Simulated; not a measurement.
# F10K4Sb2, r2SCAN: a self-consistent calculation at fixed positions

Program: an electronic-structure code (development build), plane waves with its own PAW datasets. The cell matches entry 1534341 of the Crystallography Open Database, at 1.034 times its volume per atom.

## Input

Lengths are in Å, energies in eV and positions fractional. Keys for the starting density, mixing and convergence are left out.

```yaml
crystal:
  lattice:
    - [6.314727, 0.0, 0.0]
    - [3.157364, -6.912422, 0.0]
    - [0.0, 0.0, -6.564525]
  atoms:
    - { symbol: F, position: [0.333, 0.778, 0.028] }
    - { symbol: F, position: [0.667, 0.222, 0.528] }
    - { symbol: F, position: [0.111, 0.222, 0.972] }
    - { symbol: F, position: [0.889, 0.778, 0.472] }
    - { symbol: F, position: [0.667, 0.222, 0.972] }
    - { symbol: F, position: [0.333, 0.778, 0.472] }
    - { symbol: F, position: [0.889, 0.778, 0.028] }
    - { symbol: F, position: [0.111, 0.222, 0.528] }
    - { symbol: K, position: [0.578, 0.844, 0.75] }
    - { symbol: K, position: [0.422, 0.156, 0.25] }
    - { symbol: K, position: [0.25, 0.5, 0.75] }
    - { symbol: K, position: [0.75, 0.5, 0.25] }
    - { symbol: Sb, position: [0.911, 0.178, 0.75] }
    - { symbol: Sb, position: [0.089, 0.822, 0.25] }
    - { symbol: F, position: [0.759, 0.482, 0.75] }
    - { symbol: F, position: [0.241, 0.518, 0.25] }
kpoints:
  mp_grid: { grid: [3, 3, 3], shift: [0.0, 0.5, 0.5] }
magnetization:
  spin_polarized: false
scf:
  occupations: { method: gaussian, width: 0.0768 }
  lower_state_search: "off"
hamiltonian:
  pseudopotentials: { kind: paw }
  xc: r2scan
basis:
  ecutwfc: 500
```

## Result

- Free energy: -27281.2549 eV per cell, -1705.0784 eV per atom (its zero depends on the PAW datasets)
- Energy extrapolated to zero smearing: -27281.2549 eV per cell
- Valence electrons: 136
- k-points at the start of the run: 8
- Spin: not polarised

Electrons near each atom are the smooth valence density's integral over a sphere (radii in Å: F 0.96, K 1.40, Sb 1.40). The spheres may overlap, only waves up to 11 Å⁻¹ are summed, and the values aren't ionic charges.

| Atom | Electrons |
|---|---|
| F 1 | 6.75 |
| F 2 | 6.75 |
| F 3 | 6.75 |
| F 4 | 6.75 |
| F 5 | 6.75 |
| F 6 | 6.75 |
| F 7 | 6.75 |
| F 8 | 6.75 |
| K 9 | 7.86 |
| K 10 | 7.86 |
| K 11 | 7.78 |
| K 12 | 7.78 |
| Sb 13 | 13.24 |
| Sb 14 | 13.24 |
| F 15 | 6.73 |
| F 16 | 6.73 |

Long-wave Fourier components of the smooth valence density, as its integral over the cell times exp(-iG·r), in electrons:

| h k l | d, Å | Re | Im |
|---|---|---|---|
| 0 1 0 | 6.912 | 0.68 | 0.00 |
| 1 0 0 | 5.744 | 16.0 | 0.00 |
| 1 1 0 | 5.744 | 16.0 | 0.00 |
| 0 1 1 | 4.760 | 19.5 | 0.00 |
| 0 1 -1 | 4.760 | -19.5 | 0.00 |
| 1 0 1 | 4.323 | -18.4 | 0.00 |
| 1 0 -1 | 4.323 | 18.4 | 0.00 |
| 1 1 1 | 4.323 | 18.4 | 0.00 |
| 1 1 -1 | 4.323 | -18.4 | 0.00 |
| 1 2 0 | 3.723 | -9.17 | 0.00 |
| 1 -1 0 | 3.723 | -9.17 | 0.00 |
| 0 2 0 | 3.456 | -37.3 | 0.00 |
| 0 0 2 | 3.282 | -8.57 | 0.00 |
| 1 2 1 | 3.238 | 29.8 | 0.00 |

This state isn't known to be the ground state.
